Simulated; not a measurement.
# TlRb3, PBE: a self-consistent calculation at fixed positions

Program: an electronic-structure code (development build), plane waves with its own PAW datasets. The cell is a known structure type with other elements put in, then strained and with its atoms displaced. It was generated, and needn't be a real material.

## Input

Lengths are in Å, energies in eV and positions fractional. Keys for the starting density, mixing and convergence are left out.

```yaml
crystal:
  lattice:
    - [5.613027, -0.054794, -0.082812]
    - [-0.054794, 5.615141, -0.049093]
    - [-0.082812, -0.049093, 5.662736]
  atoms:
    - { symbol: Tl, position: [0.954316, 0.026155, 0.975076] }
    - { symbol: Rb, position: [0.99186, 0.539043, 0.4898] }
    - { symbol: Rb, position: [0.509668, 0.976193, 0.443903] }
    - { symbol: Rb, position: [0.428295, 0.505838, 0.031151] }
kpoints:
  mp_grid: { grid: [3, 3, 3], shift: [0.0, 0.5, 0.5] }
magnetization:
  spin_polarized: false
scf:
  occupations: { method: fermi_dirac }
  lower_state_search: "off"
hamiltonian:
  pseudopotentials: { kind: paw }
  xc: pbe
basis:
  ecutwfc: 420
```

## Result

- Free energy: -21245.3366 eV per cell, -5311.3342 eV per atom (its zero depends on the PAW datasets)
- Energy extrapolated to zero smearing: -21245.2719 eV per cell
- Valence electrons: 40
- k-points at the start of the run: 14
- Spin: not polarised

Electrons near each atom are the smooth valence density's integral over a sphere (radii in Å: Tl 1.40, Rb 1.40). The spheres may overlap, only waves up to 11 Å⁻¹ are summed, and the values aren't ionic charges.

| Atom | Electrons |
|---|---|
| Tl 1 | 11.25 |
| Rb 2 | 7.47 |
| Rb 3 | 7.47 |
| Rb 4 | 7.47 |

Long-wave Fourier components of the smooth valence density, as its integral over the cell times exp(-iG·r), in electrons:

| h k l | d, Å | Re | Im |
|---|---|---|---|
| 0 0 1 | 5.660 | 4.15 | -2.42 |
| 0 1 0 | 5.614 | 3.97 | 1.14 |
| 1 0 0 | 5.610 | 4.22 | 0.85 |
| 1 0 -1 | 4.045 | 3.92 | -4.30 |
| 0 1 -1 | 4.022 | 2.79 | -4.24 |
| 1 -1 0 | 4.008 | 2.15 | 5.97 |
| 0 1 1 | 3.951 | 4.02 | -2.40 |
| 1 1 0 | 3.929 | 2.87 | 3.78 |
| 1 0 1 | 3.927 | 2.39 | 3.31 |
| 1 -1 -1 | 3.284 | 19.1 | 3.69 |
| 1 1 -1 | 3.279 | 20.1 | 0.03 |
| 1 -1 1 | 3.258 | 19.3 | 7.79 |
| 1 1 1 | 3.179 | 19.7 | 4.27 |
| 0 0 2 | 2.830 | 16.3 | 3.47 |

This state isn't known to be the ground state.
